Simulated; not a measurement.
# MgCs, r2SCAN: a self-consistent calculation at fixed positions

Program: an electronic-structure code (development build), plane waves with its own PAW datasets. The cell is a known structure type with other elements put in, at an estimated volume. It was generated, and needn't be a real material.

## Input

Lengths are in Å, energies in eV and positions fractional. Keys for the starting density, mixing and convergence are left out.

```yaml
crystal:
  lattice:
    - [0.0, 3.124604, 3.124604]
    - [3.124604, 0.0, 3.124604]
    - [3.124604, 3.124604, 0.0]
  atoms:
    - { symbol: Mg, position: [0.5, 0.5, 0.5] }
    - { symbol: Cs, position: [0.0, 0.0, 0.0] }
kpoints:
  mp_grid: { grid: [5, 5, 5], shift: [0.0, 0.0, 0.0] }
magnetization:
  spin_polarized: false
scf:
  occupations: { method: fermi_dirac }
  lower_state_search: "off"
hamiltonian:
  pseudopotentials: { kind: paw }
  xc: r2scan
basis:
  ecutwfc: 500
```

## Result

- Free energy: -7609.0751 eV per cell, -3804.5376 eV per atom (its zero depends on the PAW datasets)
- Energy extrapolated to zero smearing: -7609.0422 eV per cell
- Valence electrons: 19
- k-points at the start of the run: 10
- Spin: not polarised

Electrons near each atom are the smooth valence density's integral over a sphere (radii in Å: Mg 1.40, Cs 1.40). The spheres may overlap, only waves up to 11 Å⁻¹ are summed, and the values aren't ionic charges.

| Atom | Electrons |
|---|---|
| Mg 1 | 9.01 |
| Cs 2 | 6.79 |

Long-wave Fourier components of the smooth valence density, as its integral over the cell times exp(-iG·r), in electrons:

| h k l | d, Å | Re | Im |
|---|---|---|---|
| 0 0 1 | 3.608 | -3.64 | 0.00 |
| 0 1 0 | 3.608 | -3.64 | 0.00 |
| 1 0 0 | 3.608 | -3.64 | 0.00 |
| 1 1 1 | 3.608 | -3.64 | 0.00 |
| 0 1 1 | 3.125 | 10.4 | 0.00 |
| 1 0 1 | 3.125 | 10.4 | 0.00 |
| 1 1 0 | 3.125 | 10.4 | 0.00 |
| 0 1 -1 | 2.209 | 7.21 | 0.00 |
| 1 0 -1 | 2.209 | 7.21 | 0.00 |
| 1 1 2 | 2.209 | 7.21 | 0.00 |
| 1 -1 0 | 2.209 | 7.21 | 0.00 |
| 1 2 1 | 2.209 | 7.21 | 0.00 |
| 2 1 1 | 2.209 | 7.21 | 0.00 |
| 0 1 2 | 1.884 | -5.20 | 0.00 |

This state isn't known to be the ground state.
